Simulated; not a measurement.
# AuMgCu, r2SCAN: a self-consistent calculation at fixed positions

Program: an electronic-structure code (development build), plane waves with its own PAW datasets. The cell is a known structure type with other elements put in, then strained and with its atoms displaced. It was generated, and needn't be a real material.

## Input

Lengths are in Å, energies in eV and positions fractional. Keys for the starting density, mixing and convergence are left out.

```yaml
crystal:
  lattice:
    - [0.030283, 2.958479, 2.964055]
    - [2.948045, 0.023288, 2.971049]
    - [2.934771, 2.952199, 0.036563]
  atoms:
    - { symbol: Au, position: [0.001925, 0.009752, 0.998485] }
    - { symbol: Mg, position: [0.527873, 0.480272, 0.495584] }
    - { symbol: Cu, position: [0.230197, 0.242273, 0.261955] }
kpoints:
  mp_grid: { grid: [5, 5, 5], shift: [0.5, 0.0, 0.0] }
magnetization:
  spin_polarized: false
scf:
  occupations: { method: fermi_dirac }
  lower_state_search: "off"
hamiltonian:
  pseudopotentials: { kind: paw }
  xc: r2scan
basis:
  ecutwfc: 500
```

## Result

- Free energy: -21721.4448 eV per cell, -7240.4816 eV per atom (its zero depends on the PAW datasets)
- Energy extrapolated to zero smearing: -21721.4257 eV per cell
- Valence electrons: 48
- k-points at the start of the run: 63
- Spin: not polarised

Electrons near each atom are the smooth valence density's integral over a sphere (radii in Å: Au 1.40, Mg 1.40, Cu 1.40). The spheres may overlap, only waves up to 11 Å⁻¹ are summed, and the values aren't ionic charges.

| Atom | Electrons |
|---|---|
| Au 1 | 18.09 |
| Mg 2 | 9.16 |
| Cu 3 | 18.93 |

Long-wave Fourier components of the smooth valence density, as its integral over the cell times exp(-iG·r), in electrons:

| h k l | d, Å | Re | Im |
|---|---|---|---|
| 1 1 1 | 3.429 | 4.00 | 14.7 |
| 0 1 0 | 3.393 | 6.26 | -17.1 |
| 1 0 0 | 3.382 | 7.51 | -14.0 |
| 0 0 1 | 3.373 | 4.29 | -15.3 |
| 1 1 0 | 2.949 | 4.22 | -3.71 |
| 1 0 1 | 2.943 | 3.98 | -1.78 |
| 0 1 1 | 2.926 | 3.90 | 0.85 |
| 2 1 1 | 2.094 | 24.8 | 0.87 |
| 1 2 1 | 2.093 | 25.1 | 1.37 |
| 1 1 2 | 2.081 | 25.1 | -0.11 |
| 0 1 -1 | 2.073 | 24.9 | 1.48 |
| 1 -1 0 | 2.069 | 24.7 | -0.47 |
| 1 0 -1 | 2.062 | 24.5 | 0.98 |
| 2 2 1 | 1.790 | 3.11 | -10.3 |

This state isn't known to be the ground state.
